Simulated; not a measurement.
# Au2Cu2Te4, a composed functional: a self-consistent calculation at fixed positions

Program: an electronic-structure code (development build), plane waves with its own PAW datasets. The cell is a known structure type with other elements put in, then strained and with its atoms displaced. It was generated, and needn't be a real material.

## Input

Lengths are in Å, energies in eV and positions fractional. Keys for the starting density, mixing and convergence are left out.

```yaml
crystal:
  lattice:
    - [5.111528, 0.006584, -0.00602]
    - [0.005678, 4.382828, 0.003177]
    - [-0.003561, 0.005354, 7.582657]
  atoms:
    - { symbol: Au, position: [0.995845, 0.973341, 0.957329] }
    - { symbol: Au, position: [0.978341, 0.023775, 0.493327] }
    - { symbol: Cu, position: [0.546683, 0.596614, 0.985496] }
    - { symbol: Cu, position: [0.431556, 0.504801, 0.517143] }
    - { symbol: Te, position: [0.584707, 0.988887, 0.223652] }
    - { symbol: Te, position: [0.417284, 0.013507, 0.748192] }
    - { symbol: Te, position: [0.143637, 0.579883, 0.285729] }
    - { symbol: Te, position: [0.918896, 0.478016, 0.71629] }
kpoints:
  mp_grid: { grid: [2, 3, 2], shift: [0, 0, 0] }
magnetization:
  spin_polarized: false
scf:
  occupations: { method: cold, width: 0.0339 }
hamiltonian:
  pseudopotentials: { kind: paw }
  xc:
    exchange: pbe
    correlation: pbe
    exx: { coeff: 0.293, omega: 0.279 }
basis:
  ecutwfc: 420
```

## Result

The hybrid ran on the mesh above. Its free energy and density were then corrected to a 4×4×3 mesh, by adding the change that a PBE run showed between the two meshes.

- Free energy: -67491.0144 eV per cell, -8436.3768 eV per atom (its zero depends on the PAW datasets)
- Valence electrons: 140
- k-points at the start of the run: 8
- Spin: not polarised

Electrons near each atom are the smooth valence density's integral over a sphere (radii in Å: Au 1.40, Cu 1.40, Te 1.40). The spheres may overlap, only waves up to 11 Å⁻¹ are summed, and the values aren't ionic charges.

| Atom | Electrons |
|---|---|
| Au 1 | 17.88 |
| Au 2 | 17.99 |
| Cu 3 | 18.42 |
| Cu 4 | 18.60 |
| Te 5 | 14.12 |
| Te 6 | 14.11 |
| Te 7 | 14.20 |
| Te 8 | 14.14 |

Long-wave Fourier components of the smooth valence density, as its integral over the cell times exp(-iG·r), in electrons:

| h k l | d, Å | Re | Im |
|---|---|---|---|
| 0 0 1 | 7.583 | -4.61 | 7.72 |
| 1 0 0 | 5.112 | -3.47 | -3.35 |
| 0 1 0 | 4.383 | 0.88 | 14.2 |
| 1 0 -1 | 4.242 | -3.90 | 8.89 |
| 1 0 1 | 4.235 | -9.13 | 14.9 |
| 0 1 1 | 3.797 | 15.3 | 11.2 |
| 0 1 -1 | 3.792 | 1.68 | 13.1 |
| 0 0 2 | 3.791 | 15.3 | 4.15 |
| 1 1 0 | 3.332 | 20.6 | 0.41 |
| 1 -1 0 | 3.323 | 17.4 | 13.6 |
| 1 1 1 | 3.050 | 18.3 | -16.2 |
| 1 1 -1 | 3.050 | -27.1 | -13.8 |
| 1 0 -2 | 3.047 | -6.04 | -6.66 |
| 1 -1 -1 | 3.046 | -13.7 | -11.2 |

This state isn't known to be the ground state.
